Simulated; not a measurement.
# GdBr3, r2SCAN: a self-consistent calculation at fixed positions

Program: an electronic-structure code (development build), plane waves with its own PAW datasets. The system is an isolated atom, molecule or cluster in a periodic box.

## Input

Lengths are in Å, energies in eV and positions fractional. Keys for the starting density, mixing and convergence are left out.

```yaml
crystal:
  lattice:
    - [15.858593, 0.0, 0.0]
    - [0.0, 15.858593, 0.0]
    - [0.0, 0.0, 15.858593]
  atoms:
    - { symbol: Gd, position: [0.5, 0.5, 0.5], spin: 7 }
    - { symbol: Br, position: [0.678755546, 0.5, 0.573435784] }
    - { symbol: Br, position: [0.410622227, 0.654806844, 0.573435784] }
    - { symbol: Br, position: [0.410622227, 0.345193156, 0.573435784] }
kpoints:
  mp_grid: { grid: [1, 1, 1], shift: [0.0, 0.0, 0.0] }
magnetization:
  spin_polarized: true
scf:
  occupations: { method: gaussian, width: 0.1013 }
hamiltonian:
  pseudopotentials: { kind: paw }
  xc: r2scan
total_charge: 1
basis:
  ecutwfc: 500
```

## Result

- Free energy: -17720.8263 eV per cell, -4430.2066 eV per atom (its zero depends on the PAW datasets)
- Energy extrapolated to zero smearing: -17720.8073 eV per cell
- Valence electrons: 38
- k-points at the start of the run: 1 (the crystal's symmetry wasn't imposed)
- Spin: collinear
- Total spin moment of the cell: about 6.0 μB

Electrons near each atom are the smooth valence density's integral over a sphere (radii in Å: Gd 1.40, Br 1.40). The spheres may overlap, only waves up to 11 Å⁻¹ are summed, and the values aren't ionic charges. The spin moments are the program's own, from other spheres that don't overlap.

| Atom | Electrons | Spin moment, μB |
|---|---|---|
| Gd 1 | 15.32 | 7.07 |
| Br 2 | 5.86 | -0.33 |
| Br 3 | 5.86 | -0.33 |
| Br 4 | 5.86 | -0.33 |

Long-wave Fourier components of the smooth valence density, as its integral over the cell times exp(-iG·r), in electrons:

| h k l | d, Å | Re | Im |
|---|---|---|---|
| 0 0 1 | 15.859 | -34.9 | 9.25 |
| 0 1 0 | 15.859 | -31.0 | 0.00 |
| 1 0 0 | 15.859 | -31.0 | -1.10 |
| 0 1 1 | 11.214 | 28.8 | -6.43 |
| 0 1 -1 | 11.214 | 28.8 | 6.43 |
| 1 0 1 | 11.214 | 29.3 | -5.48 |
| 1 0 -1 | 11.214 | 28.3 | 7.39 |
| 1 1 0 | 11.214 | 25.4 | -1.97 |
| 1 -1 0 | 11.214 | 25.4 | -1.97 |
| 1 1 1 | 9.156 | -23.0 | 5.86 |
| 1 1 -1 | 9.156 | -24.7 | -2.45 |
| 1 -1 1 | 9.156 | -23.0 | 5.87 |
| 1 -1 -1 | 9.156 | -24.7 | -2.45 |
| 0 0 2 | 7.929 | 26.9 | -15.0 |

This state isn't known to be the ground state.
